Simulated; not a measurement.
# PtI4, a composed functional: a self-consistent calculation at fixed positions

Program: an electronic-structure code (development build), plane waves with its own PAW datasets. The cell is a known structure type with other elements put in, then strained and with its atoms displaced. It was generated, and needn't be a real material.

## Input

Lengths are in Å, energies in eV and positions fractional. Keys for the starting density, mixing and convergence are left out.

```yaml
crystal:
  lattice:
    - [5.919174, 0.047746, 0.331434]
    - [0.047746, 5.960924, 0.116231]
    - [0.331434, 0.116231, 6.070532]
  atoms:
    - { symbol: Pt, position: [0.002053, 0.004081, 0.995682] }
    - { symbol: I, position: [0.244943, 0.237863, 0.272423] }
    - { symbol: I, position: [0.761007, 0.719209, 0.253726] }
    - { symbol: I, position: [0.2668, 0.763901, 0.724771] }
    - { symbol: I, position: [0.765117, 0.239713, 0.755725] }
kpoints:
  mp_grid: { grid: [3, 3, 3], shift: [0.5, 0.0, 0.5] }
magnetization:
  spin_polarized: false
scf:
  occupations: { method: fermi_dirac }
  lower_state_search: "off"
hamiltonian:
  pseudopotentials: { kind: paw }
  xc: { exchange: r2scan, correlation: pbesol }
basis:
  ecutwfc: 500
```

## Result

- Free energy: -42700.2144 eV per cell, -8540.0429 eV per atom (its zero depends on the PAW datasets)
- Energy extrapolated to zero smearing: -42700.0992 eV per cell
- Valence electrons: 86
- k-points at the start of the run: 14
- Spin: not polarised

Electrons near each atom are the smooth valence density's integral over a sphere (radii in Å: Pt 1.40, I 1.40). The spheres may overlap, only waves up to 11 Å⁻¹ are summed, and the values aren't ionic charges.

| Atom | Electrons |
|---|---|
| Pt 1 | 16.87 |
| I 2 | 14.98 |
| I 3 | 15.00 |
| I 4 | 15.00 |
| I 5 | 15.04 |

Long-wave Fourier components of the smooth valence density, as its integral over the cell times exp(-iG·r), in electrons:

| h k l | d, Å | Re | Im |
|---|---|---|---|
| 0 0 1 | 6.039 | 11.5 | 0.34 |
| 0 1 0 | 5.957 | 16.1 | -0.64 |
| 1 0 0 | 5.892 | 16.9 | -0.25 |
| 1 0 1 | 4.470 | 14.0 | 2.85 |
| 0 1 1 | 4.323 | 13.5 | 2.49 |
| 1 1 0 | 4.216 | 13.3 | -6.25 |
| 0 1 -1 | 4.164 | 13.1 | -5.07 |
| 1 -1 0 | 4.162 | 13.2 | -1.40 |
| 1 0 -1 | 4.003 | 13.3 | 4.64 |
| 1 1 1 | 3.641 | 12.9 | 46.3 |
| 1 -1 1 | 3.513 | 6.35 | -44.0 |
| 1 -1 -1 | 3.348 | 16.7 | 43.2 |
| 1 1 -1 | 3.298 | 12.3 | -43.1 |
| 0 0 2 | 3.020 | -28.6 | 1.50 |

This state isn't known to be the ground state.
